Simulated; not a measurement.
# SYb, a composed functional: a self-consistent calculation at fixed positions

Program: an electronic-structure code (development build), plane waves with its own PAW datasets. The cell is a known structure type with other elements put in, then strained and with its atoms displaced. It was generated, and needn't be a real material.

## Input

Lengths are in Å, energies in eV and positions fractional. Keys for the starting density, mixing and convergence are left out.

```yaml
crystal:
  lattice:
    - [-0.065801, 2.804599, 2.746321]
    - [2.683981, -0.032774, 2.713295]
    - [2.640584, 2.728175, 0.010623]
  atoms:
    - { symbol: S, position: [0.944881, 0.982427, 0.097976] }
    - { symbol: Yb, position: [0.544615, 0.543733, 0.509713] }
kpoints:
  mp_grid: { grid: [3, 3, 4], shift: [0, 0, 0] }
magnetization:
  spin_polarized: false
scf:
  occupations: { method: fermi_dirac }
hamiltonian:
  pseudopotentials: { kind: paw }
  xc:
    exchange: pbe
    correlation: pbe
    exx: { coeff: 0.389, omega: 0.172 }
basis:
  ecutwfc: 420
```

## Result

The hybrid ran on the mesh above. Its free energy and density were then corrected to a 6×6×6 mesh, by adding the change that a PBE run showed between the two meshes.

- Free energy: -14699.9392 eV per cell, -7349.9696 eV per atom (its zero depends on the PAW datasets)
- Valence electrons: 30
- k-points at the start of the run: 19
- Spin: not polarised

Electrons near each atom are the smooth valence density's integral over a sphere (radii in Å: S 1.32, Yb 1.40). The spheres may overlap, only waves up to 11 Å⁻¹ are summed, and the values aren't ionic charges.

| Atom | Electrons |
|---|---|
| S 1 | 5.66 |
| Yb 2 | 22.42 |

Long-wave Fourier components of the smooth valence density, as its integral over the cell times exp(-iG·r), in electrons:

| h k l | d, Å | Re | Im |
|---|---|---|---|
| 1 0 0 | 3.223 | -13.7 | 5.85 |
| 0 1 0 | 3.172 | -13.5 | 4.99 |
| 1 1 1 | 3.122 | -11.0 | 9.38 |
| 0 0 1 | 3.106 | -14.6 | -0.65 |
| 1 0 1 | 2.781 | 17.3 | -5.95 |
| 1 1 0 | 2.724 | 15.3 | -7.18 |
| 0 1 1 | 2.693 | 16.6 | -6.22 |
| 1 -1 0 | 1.974 | 12.6 | 0.11 |
| 2 1 1 | 1.961 | 8.05 | -9.03 |
| 0 1 -1 | 1.931 | 11.8 | -2.00 |
| 1 0 -1 | 1.923 | 11.6 | -1.97 |
| 1 2 1 | 1.908 | 7.75 | -8.88 |
| 1 1 2 | 1.897 | 9.26 | -7.52 |
| 2 0 1 | 1.696 | -7.79 | 5.76 |

This state isn't known to be the ground state.
